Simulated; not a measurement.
# TmNi2Si2, r2SCAN: a self-consistent calculation at fixed positions

Program: an electronic-structure code (development build), plane waves with its own PAW datasets. The cell is a known structure type with other elements put in, then strained and with its atoms displaced. It was generated, and needn't be a real material.

## Input

Lengths are in Å, energies in eV and positions fractional. Keys for the starting density, mixing and convergence are left out.

```yaml
crystal:
  lattice:
    - [0.037688, 3.878646, 0.048287]
    - [3.960971, 0.037688, 0.138575]
    - [1.833314, 1.900317, -4.409009]
  atoms:
    - { symbol: Tm, position: [0.967784, 0.994728, 0.020222] }
    - { symbol: Ni, position: [0.752088, 0.236005, 0.511633] }
    - { symbol: Ni, position: [0.278416, 0.719288, 0.511319] }
    - { symbol: Si, position: [0.334545, 0.369261, 0.273978] }
    - { symbol: Si, position: [0.642763, 0.679991, 0.753117] }
kpoints:
  mp_grid: { grid: [5, 5, 4], shift: [0.5, 0.5, 0.5] }
magnetization:
  spin_polarized: false
scf:
  occupations: { method: fermi_dirac }
  lower_state_search: standard
hamiltonian:
  pseudopotentials: { kind: paw }
  xc: r2scan
basis:
  ecutwfc: 500
```

## Result

- Free energy: -25893.7364 eV per cell, -5178.7473 eV per atom (its zero depends on the PAW datasets)
- Energy extrapolated to zero smearing: -25893.5557 eV per cell
- Valence electrons: 67
- k-points at the start of the run: 50
- Spin: not polarised

Electrons near each atom are the smooth valence density's integral over a sphere (radii in Å: Tm 1.40, Ni 1.38, Si 1.40). The spheres may overlap, only waves up to 11 Å⁻¹ are summed, and the values aren't ionic charges.

| Atom | Electrons |
|---|---|
| Tm 1 | 20.98 |
| Ni 2 | 18.33 |
| Ni 3 | 18.26 |
| Si 4 | 4.13 |
| Si 5 | 4.09 |

Long-wave Fourier components of the smooth valence density, as the integral over the cell of the density times exp(-iG·r), in electrons:

| h k l | d, Å | Re | Im |
|---|---|---|---|
| 0 0 1 | 4.493 | -13.0 | -0.11 |
| 0 1 0 | 3.717 | 14.1 | 0.69 |
| 1 0 0 | 3.592 | 12.6 | 3.60 |
| 1 0 1 | 3.529 | 16.9 | 0.94 |
| 0 1 1 | 3.526 | 16.2 | -0.87 |
| 1 1 1 | 2.793 | -9.74 | 2.05 |
| 1 -1 0 | 2.744 | -8.87 | 9.04 |
| 0 1 -1 | 2.474 | 15.9 | 2.39 |
| 1 1 0 | 2.448 | 37.3 | 4.35 |
| 1 0 -1 | 2.399 | 15.6 | 4.48 |
| 1 -1 1 | 2.376 | 35.9 | -6.70 |
| 1 0 2 | 2.343 | 11.9 | -0.27 |
| 0 1 2 | 2.309 | 12.0 | -3.05 |
| 1 -1 -1 | 2.308 | 35.4 | -0.05 |

This state isn't known to be the ground state. Spin polarisation was switched off, and a magnetic state may lie much lower.
